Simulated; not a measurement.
# ThGa2, a composed functional: a self-consistent calculation at fixed positions

Program: an electronic-structure code (development build), plane waves with its own PAW datasets. The cell is a known structure type with other elements put in, then strained and with its atoms displaced. It was generated, and needn't be a real material.

## Input

Lengths are in Å, energies in eV and positions fractional. Keys for the starting density, mixing and convergence are left out.

```yaml
crystal:
  lattice:
    - [4.451027, -0.18988, -0.0172]
    - [-2.389955, 3.742424, 0.107828]
    - [-0.016849, 0.112245, 4.174407]
  atoms:
    - { symbol: Th, position: [0.999591, 0.076014, 0.053315] }
    - { symbol: Ga, position: [0.354446, 0.648422, 0.48626] }
    - { symbol: Ga, position: [0.744026, 0.389187, 0.47342] }
kpoints:
  mp_grid: { grid: [5, 5, 4], shift: [0.0, 0.5, 0.0] }
magnetization:
  spin_polarized: false
scf:
  occupations: { method: fermi_dirac }
  lower_state_search: "off"
hamiltonian:
  pseudopotentials: { kind: paw }
  xc: { exchange: { rpw86: 0.23, pbe: 0.77 }, correlation: lda }
basis:
  ecutwfc: 420
```

## Result

- Free energy: -21011.4273 eV per cell, -7003.8091 eV per atom (its zero depends on the PAW datasets)
- Energy extrapolated to zero smearing: -21011.4090 eV per cell
- Valence electrons: 38
- k-points at the start of the run: 51
- Spin: not polarised

Electrons near each atom are the smooth valence density's integral over a sphere (radii in Å: Th 1.40, Ga 1.40). The spheres may overlap, only waves up to 11 Å⁻¹ are summed, and the values aren't ionic charges.

| Atom | Electrons |
|---|---|
| Th 1 | 8.58 |
| Ga 2 | 12.48 |
| Ga 3 | 12.39 |

Long-wave Fourier components of the smooth valence density, as its integral over the cell times exp(-iG·r), in electrons:

| h k l | d, Å | Re | Im |
|---|---|---|---|
| 0 0 1 | 4.170 | -15.0 | -4.86 |
| 1 -1 0 | 3.944 | -3.96 | 4.62 |
| 1 0 0 | 3.648 | -1.21 | 2.13 |
| 0 1 0 | 3.633 | -9.06 | -0.82 |
| 1 -1 -1 | 2.913 | 10.7 | -0.16 |
| 1 -1 1 | 2.819 | 10.6 | -0.03 |
| 0 1 1 | 2.815 | 13.8 | -2.27 |
| 1 0 1 | 2.778 | 9.50 | -2.23 |
| 1 0 -1 | 2.715 | 7.49 | -1.21 |
| 0 1 -1 | 2.669 | 14.6 | -3.37 |
| 2 -1 0 | 2.219 | 14.6 | -6.36 |
| 1 -2 0 | 2.209 | 15.2 | 0.28 |
| 0 0 2 | 2.085 | 14.6 | 2.75 |
| 1 1 0 | 2.052 | 12.8 | -5.91 |

This state isn't known to be the ground state.
